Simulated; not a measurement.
# AgCd2Au, PBE: a self-consistent calculation at fixed positions

Program: an electronic-structure code (development build), plane waves with its own PAW datasets. The cell is strained, with displaced atoms. It was generated, and needn't be a real material.

## Input

Lengths are in Å, energies in eV and positions fractional. Keys for the starting density, mixing and convergence are left out.

```yaml
crystal:
  lattice:
    - [-0.00181, 3.346493, 3.342388]
    - [3.425924, -0.048407, 3.388985]
    - [3.372564, 3.33973, 0.004953]
  atoms:
    - { symbol: Ag, position: [0.001692, 0.002682, 0.000832] }
    - { symbol: Cd, position: [0.223099, 0.261264, 0.263029] }
    - { symbol: Cd, position: [0.744753, 0.725453, 0.77995] }
    - { symbol: Au, position: [0.486801, 0.441532, 0.519076] }
kpoints:
  mp_grid: { grid: [5, 5, 5], shift: [0.5, 0.0, 0.5] }
magnetization:
  spin_polarized: false
scf:
  occupations: { method: fermi_dirac }
  lower_state_search: "off"
hamiltonian:
  pseudopotentials: { kind: paw }
  xc: pbe
basis:
  ecutwfc: 420
```

## Result

- Free energy: -37249.2249 eV per cell, -9312.3062 eV per atom (its zero depends on the PAW datasets)
- Energy extrapolated to zero smearing: -37249.2049 eV per cell
- Valence electrons: 78
- k-points at the start of the run: 63
- Spin: not polarised

Electrons near each atom are the smooth valence density's integral over a sphere (radii in Å: Ag 1.40, Cd 1.40, Au 1.40). The spheres may overlap, only waves up to 11 Å⁻¹ are summed, and the values aren't ionic charges.

| Atom | Electrons |
|---|---|
| Ag 1 | 18.05 |
| Cd 2 | 18.78 |
| Cd 3 | 18.76 |
| Au 4 | 17.84 |

Long-wave Fourier components of the smooth valence density, as its integral over the cell times exp(-iG·r), in electrons:

| h k l | d, Å | Re | Im |
|---|---|---|---|
| 0 1 0 | 3.956 | -1.97 | -5.52 |
| 1 0 0 | 3.884 | 2.76 | -1.11 |
| 1 1 1 | 3.881 | 1.10 | -5.06 |
| 0 0 1 | 3.874 | 2.34 | 1.39 |
| 0 1 1 | 3.400 | -2.60 | 5.59 |
| 1 0 1 | 3.367 | -2.18 | 0.29 |
| 1 1 0 | 3.363 | -3.36 | 1.12 |
| 1 -1 0 | 2.412 | 41.5 | -1.21 |
| 1 2 1 | 2.409 | 39.8 | 6.52 |
| 0 1 -1 | 2.394 | 40.2 | 8.05 |
| 1 1 2 | 2.373 | 41.1 | -1.31 |
| 1 0 -1 | 2.373 | 40.7 | 6.96 |
| 2 1 1 | 2.365 | 40.4 | 5.57 |
| 0 2 1 | 2.066 | 5.96 | -4.79 |

This state isn't known to be the ground state.
